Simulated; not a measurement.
# SnMg2, r2SCAN: a self-consistent calculation at fixed positions

Program: an electronic-structure code (development build), plane waves with its own PAW datasets. The cell matches entry 9009041 of the Crystallography Open Database, at 0.960 times its volume per atom.

## Input

Lengths are in Å, energies in eV and positions fractional. Keys for the starting density, mixing and convergence are left out.

```yaml
crystal:
  lattice:
    - [0.0, 3.33699113, 3.33699113]
    - [3.33699113, 0.0, 3.33699113]
    - [3.33699113, 3.33699113, 0.0]
  atoms:
    - { symbol: Sn, position: [0.0, 0.0, 0.0] }
    - { symbol: Mg, position: [0.25, 0.25, 0.25] }
    - { symbol: Mg, position: [0.75, 0.75, 0.75] }
kpoints:
  mp_grid: { grid: [5, 5, 5], shift: [0.0, 0.0, 0.0] }
magnetization:
  spin_polarized: false
scf:
  occupations: { method: fermi_dirac }
  lower_state_search: "off"
hamiltonian:
  pseudopotentials: { kind: paw }
  xc: r2scan
basis:
  ecutwfc: 500
```

## Result

- Free energy: -9892.1654 eV per cell, -3297.3885 eV per atom (its zero depends on the PAW datasets)
- Energy extrapolated to zero smearing: -9892.1616 eV per cell
- Valence electrons: 34
- k-points at the start of the run: 10
- Spin: not polarised

Electrons near each atom are the smooth valence density's integral over a sphere (radii in Å: Sn 1.40, Mg 1.40). The spheres may overlap, only waves up to 11 Å⁻¹ are summed, and the values aren't ionic charges.

| Atom | Electrons |
|---|---|
| Sn 1 | 12.53 |
| Mg 2 | 8.88 |
| Mg 3 | 8.88 |

Long-wave Fourier components of the smooth valence density, as its integral over the cell times exp(-iG·r), in electrons:

| h k l | d, Å | Re | Im |
|---|---|---|---|
| 0 0 1 | 3.853 | 9.96 | 0.00 |
| 0 1 0 | 3.853 | 9.96 | 0.00 |
| 1 0 0 | 3.853 | 9.96 | 0.00 |
| 1 1 1 | 3.853 | 9.96 | 0.00 |
| 0 1 1 | 3.337 | -5.77 | 0.00 |
| 1 0 1 | 3.337 | -5.77 | 0.00 |
| 1 1 0 | 3.337 | -5.77 | 0.00 |
| 0 1 -1 | 2.360 | 18.9 | 0.00 |
| 1 0 -1 | 2.360 | 18.9 | 0.00 |
| 1 1 2 | 2.360 | 18.9 | 0.00 |
| 1 2 1 | 2.360 | 18.9 | 0.00 |
| 1 -1 0 | 2.360 | 18.9 | 0.00 |
| 2 1 1 | 2.360 | 18.9 | 0.00 |
| 0 1 2 | 2.012 | 5.12 | 0.00 |

This state isn't known to be the ground state.
